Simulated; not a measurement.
# CdOs3N, r2SCAN: a self-consistent calculation at fixed positions

Program: an electronic-structure code (development build), plane waves with its own PAW datasets. The cell is a known structure type with other elements put in, at an estimated volume. It was generated, and needn't be a real material.

## Input

Lengths are in Å, energies in eV and positions fractional. Keys for the starting density, mixing and convergence are left out.

```yaml
crystal:
  lattice:
    - [4.00023754, 0.0, 0.0]
    - [0.0, 4.00023754, 0.0]
    - [0.0, 0.0, 4.00023754]
  atoms:
    - { symbol: Cd, position: [0.0, 0.0, 0.0] }
    - { symbol: Os, position: [0.0, 0.5, 0.5] }
    - { symbol: Os, position: [0.5, 0.0, 0.5] }
    - { symbol: Os, position: [0.5, 0.5, 0.0] }
    - { symbol: "N", position: [0.5, 0.5, 0.5] }
kpoints:
  mp_grid: { grid: [5, 5, 5], shift: [0.0, 0.0, 0.0] }
magnetization:
  spin_polarized: false
scf:
  occupations: { method: tetrahedron }
  lower_state_search: "off"
hamiltonian:
  pseudopotentials: { kind: paw }
  xc: r2scan
basis:
  ecutwfc: 500
```

## Result

- Free energy: -42841.7841 eV per cell, -8568.3568 eV per atom (its zero depends on the PAW datasets)
- Valence electrons: 73
- k-points at the start of the run: 10
- Spin: not polarised

Electrons near each atom are the smooth valence density's integral over a sphere (radii in Å: Cd 1.40, Os 1.40, N 1.02). The spheres may overlap, only waves up to 11 Å⁻¹ are summed, and the values aren't ionic charges.

| Atom | Electrons |
|---|---|
| Cd 1 | 19.17 |
| Os 2 | 15.32 |
| Os 3 | 15.32 |
| Os 4 | 15.32 |
| N 5 | 5.53 |

Long-wave Fourier components of the smooth valence density, as its integral over the cell times exp(-iG·r), in electrons:

| h k l | d, Å | Re | Im |
|---|---|---|---|
| 0 0 1 | 4.000 | 0.52 | 0.00 |
| 0 1 0 | 4.000 | 0.52 | 0.00 |
| 1 0 0 | 4.000 | 0.52 | 0.00 |
| 0 1 1 | 2.829 | 7.37 | 0.00 |
| 0 1 -1 | 2.829 | 7.37 | 0.00 |
| 1 0 1 | 2.829 | 7.37 | 0.00 |
| 1 0 -1 | 2.829 | 7.37 | 0.00 |
| 1 1 0 | 2.829 | 7.37 | 0.00 |
| 1 -1 0 | 2.829 | 7.37 | 0.00 |
| 1 1 1 | 2.309 | 27.9 | 0.00 |
| 1 1 -1 | 2.309 | 27.9 | 0.00 |
| 1 -1 1 | 2.309 | 27.9 | 0.00 |
| 1 -1 -1 | 2.309 | 27.9 | 0.00 |
| 0 0 2 | 2.000 | 26.7 | 0.00 |

This state isn't known to be the ground state.
